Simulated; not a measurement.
# O5B2Ba6P2, r2SCAN: a self-consistent calculation at fixed positions

Program: an electronic-structure code (development build), plane waves with its own PAW datasets. The cell is a crystal's, with a point defect. It was generated, and needn't be a real material.

## Input

Lengths are in Å, energies in eV and positions fractional. Keys for the starting density, mixing and convergence are left out.

```yaml
crystal:
  lattice:
    - [2.833484, 4.929061, -0.021252]
    - [-2.818211, 4.920243, -0.006005]
    - [-0.037427, -0.03863, 13.892888]
  atoms:
    - { symbol: O, position: [0.481327, 0.55693, 0.255256] }
    - { symbol: O, position: [0.985943, 0.528295, 0.245522] }
    - { symbol: O, position: [0.51297, 0.440244, 0.751052] }
    - { symbol: O, position: [0.496294, 0.987777, 0.250668] }
    - { symbol: O, position: [0.026139, 0.475893, 0.751952] }
    - { symbol: B, position: [0.344872, 0.307989, 0.755011] }
    - { symbol: B, position: [0.679833, 0.690284, 0.2372] }
    - { symbol: Ba, position: [0.296925, 0.352797, 0.102631] }
    - { symbol: Ba, position: [0.681132, 0.665351, 0.602826] }
    - { symbol: Ba, position: [0.345902, 0.307425, 0.392535] }
    - { symbol: Ba, position: [0.683747, 0.65131, 0.907293] }
    - { symbol: Ba, position: [0.042746, 0.00295, 0.254777] }
    - { symbol: Ba, position: [0.004123, 0.991924, 0.761905] }
    - { symbol: P, position: [0.988732, 0.002248, 0.985641] }
    - { symbol: P, position: [0.01538, 0.975256, 0.48421] }
kpoints:
  mp_grid: { grid: [4, 4, 2], shift: [0.0, 0.0, 0.0] }
magnetization:
  spin_polarized: false
scf:
  occupations: { method: methfessel_paxton, width: 0.1009 }
  lower_state_search: "off"
hamiltonian:
  pseudopotentials: { kind: paw }
  xc: r2scan
basis:
  ecutwfc: 500
```

## Result

- Free energy: -40478.3377 eV per cell, -2698.5558 eV per atom (its zero depends on the PAW datasets)
- Energy extrapolated to zero smearing: -40478.3377 eV per cell
- Valence electrons: 106
- k-points at the start of the run: 20
- Spin: not polarised

Electrons near each atom are the smooth valence density's integral over a sphere (radii in Å: O 0.95, B 1.15, Ba 1.40, P 1.39). The spheres may overlap, only waves up to 11 Å⁻¹ are summed, and the values aren't ionic charges.

| Atom | Electrons |
|---|---|
| O 1 | 5.67 |
| O 2 | 5.77 |
| O 3 | 5.75 |
| O 4 | 5.81 |
| O 5 | 5.71 |
| B 6 | 3.27 |
| B 7 | 3.63 |
| Ba 8 | 7.35 |
| Ba 9 | 7.31 |
| Ba 10 | 7.36 |
| Ba 11 | 7.33 |
| Ba 12 | 7.43 |
| Ba 13 | 7.38 |
| P 14 | 4.31 |
| P 15 | 4.27 |

Long-wave Fourier components of the smooth valence density, as its integral over the cell times exp(-iG·r), in electrons:

| h k l | d, Å | Re | Im |
|---|---|---|---|
| 0 0 1 | 13.893 | 1.27 | -6.63 |
| 0 0 2 | 6.946 | -31.8 | 3.30 |
| 1 1 0 | 4.925 | -2.56 | -0.93 |
| 1 0 0 | 4.909 | 1.66 | -2.45 |
| 0 1 0 | 4.895 | -9.63 | 0.56 |
| 1 1 -1 | 4.650 | -4.17 | -6.18 |
| 1 0 -1 | 4.639 | 12.7 | -5.20 |
| 1 1 1 | 4.633 | 3.78 | 5.65 |
| 0 0 3 | 4.631 | -0.01 | 5.67 |
| 0 1 1 | 4.620 | -4.27 | -5.65 |
| 1 0 1 | 4.617 | -9.02 | 5.66 |
| 0 1 -1 | 4.614 | 1.18 | 5.48 |
| 1 1 -2 | 4.028 | 0.66 | -2.92 |
| 1 0 -2 | 4.023 | 0.48 | 2.67 |

This state isn't known to be the ground state.
